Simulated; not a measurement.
# O4I2Bi2Ba2, PBE: a self-consistent calculation at fixed positions

Program: an electronic-structure code (development build), plane waves with its own PAW datasets. The cell is a slab in vacuum. It was generated, and needn't be a real material.

## Input

Lengths are in Å, energies in eV and positions fractional. Keys for the starting density, mixing and convergence are left out.

```yaml
crystal:
  lattice:
    - [5.718679, 0.0, 0.0]
    - [0.159403, 5.857221, 0.0]
    - [0.0, 0.0, 22.36620463]
  atoms:
    - { symbol: O, position: [0.018047, 0.423594, 0.45790646] }
    - { symbol: O, position: [0.530712, 0.959962, 0.45399585] }
    - { symbol: O, position: [0.011374, 0.9589, 0.45231371] }
    - { symbol: O, position: [0.495168, 0.451161, 0.4538879] }
    - { symbol: I, position: [0.76899, 0.23694, 0.61293141] }
    - { symbol: I, position: [0.271449, 0.707779, 0.61019981] }
    - { symbol: Bi, position: [0.75076, 0.190608, 0.40655556] }
    - { symbol: Bi, position: [0.266483, 0.215525, 0.49733121] }
    - { symbol: Ba, position: [0.741737, 0.696489, 0.52527732] }
    - { symbol: Ba, position: [0.27651, 0.657393, 0.38706859] }
kpoints:
  mp_grid: { grid: [3, 3, 1], shift: [0.5, 0.5, 0.0] }
magnetization:
  spin_polarized: false
scf:
  occupations: { method: fermi_dirac }
hamiltonian:
  pseudopotentials: { kind: paw }
  xc: pbe
basis:
  ecutwfc: 420
```

## Result

- Free energy: -53992.2523 eV per cell, -5399.2252 eV per atom (its zero depends on the PAW datasets)
- Energy extrapolated to zero smearing: -53992.1880 eV per cell
- Valence electrons: 108
- k-points at the start of the run: 5
- Spin: not polarised

Electrons near each atom are the smooth valence density's integral over a sphere (radii in Å: O 0.95, I 1.40, Bi 1.40, Ba 1.40). The spheres may overlap, only waves up to 11 Å⁻¹ are summed, and the values aren't ionic charges.

| Atom | Electrons |
|---|---|
| O 1 | 5.68 |
| O 2 | 5.64 |
| O 3 | 5.58 |
| O 4 | 5.71 |
| I 5 | 15.08 |
| I 6 | 15.08 |
| Bi 7 | 12.77 |
| Bi 8 | 12.85 |
| Ba 9 | 7.43 |
| Ba 10 | 7.47 |

Long-wave Fourier components of the smooth valence density, as the integral over the cell of the density times exp(-iG·r), in electrons:

| h k l | d, Å | Re | Im |
|---|---|---|---|
| 0 0 1 | 22.366 | -92.8 | 2.01 |
| 0 0 2 | 11.183 | 55.1 | 0.09 |
| 0 0 3 | 7.455 | -13.2 | -7.70 |
| 0 1 0 | 5.857 | -1.27 | -12.4 |
| 1 0 0 | 5.717 | -2.84 | 0.20 |
| 0 1 1 | 5.666 | -2.97 | 9.24 |
| 0 1 -1 | 5.666 | 4.00 | 13.9 |
| 0 0 4 | 5.592 | -15.4 | 18.4 |
| 1 0 1 | 5.538 | 3.19 | 1.07 |
| 1 0 -1 | 5.538 | 1.77 | -0.13 |
| 0 1 2 | 5.189 | 8.10 | -5.28 |
| 0 1 -2 | 5.189 | -5.71 | -13.6 |
| 1 0 2 | 5.090 | -3.29 | -3.18 |
| 1 0 -2 | 5.090 | 0.11 | -1.54 |

This state isn't known to be the ground state.
